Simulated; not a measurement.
# SeCuCl2Au, r2SCAN: a self-consistent calculation at fixed positions

Program: an electronic-structure code (development build), plane waves with its own PAW datasets. The cell is a crystal's, with a point defect. It was generated, and needn't be a real material.

## Input

Lengths are in Å, energies in eV and positions fractional. Keys for the starting density, mixing and convergence are left out.

```yaml
crystal:
  lattice:
    - [4.011687, -0.02005, -0.025366]
    - [-2.023207, 3.580649, -0.017477]
    - [-0.035441, -2.444962, 7.783931]
  atoms:
    - { symbol: Se, position: [0.447195, 0.957731, 0.475494] }
    - { symbol: Cu, position: [0.968921, 0.964092, 0.010478] }
    - { symbol: Cl, position: [0.109753, 0.232805, 0.361293] }
    - { symbol: Cl, position: [0.89254, 0.739253, 0.60858] }
    - { symbol: Au, position: [0.694823, 0.515839, 0.215179] }
kpoints:
  mp_grid: { grid: [5, 5, 3], shift: [0.5, 0.0, 0.5] }
magnetization:
  spin_polarized: false
scf:
  occupations: { method: gaussian, width: 0.1542 }
  lower_state_search: "off"
hamiltonian:
  pseudopotentials: { kind: paw }
  xc: r2scan
basis:
  ecutwfc: 500
```

## Result

- Free energy: -27434.9069 eV per cell, -5486.9814 eV per atom (its zero depends on the PAW datasets)
- Energy extrapolated to zero smearing: -27434.8845 eV per cell
- Valence electrons: 68
- k-points at the start of the run: 38
- Spin: not polarised

Electrons near each atom are the smooth valence density's integral over a sphere (radii in Å: Se 1.40, Cu 1.40, Cl 1.28, Au 1.40). The spheres may overlap, only waves up to 11 Å⁻¹ are summed, and the values aren't ionic charges.

| Atom | Electrons |
|---|---|
| Se 1 | 14.98 |
| Cu 2 | 18.00 |
| Cl 3 | 6.42 |
| Cl 4 | 6.25 |
| Au 5 | 17.87 |

Long-wave Fourier components of the smooth valence density, as its integral over the cell times exp(-iG·r), in electrons:

| h k l | d, Å | Re | Im |
|---|---|---|---|
| 0 0 1 | 7.763 | -1.66 | -21.4 |
| 0 0 2 | 3.881 | 15.0 | -4.53 |
| 0 1 -1 | 3.538 | 4.59 | -9.58 |
| 1 -1 0 | 3.474 | 14.6 | -13.6 |
| 1 0 0 | 3.434 | 5.90 | 11.4 |
| 0 1 0 | 3.397 | 13.4 | 7.77 |
| 1 -1 1 | 3.360 | 16.9 | -6.93 |
| 1 0 -1 | 3.354 | 12.4 | 4.37 |
| 0 1 -2 | 3.067 | 27.8 | -0.72 |
| 1 -1 -1 | 3.011 | 30.0 | 3.49 |
| 1 0 1 | 2.964 | 26.9 | 12.5 |
| 1 0 -2 | 2.815 | -1.84 | -5.85 |
| 0 1 1 | 2.811 | -1.15 | 8.19 |
| 1 -1 2 | 2.801 | -8.79 | 0.40 |

This state isn't known to be the ground state.
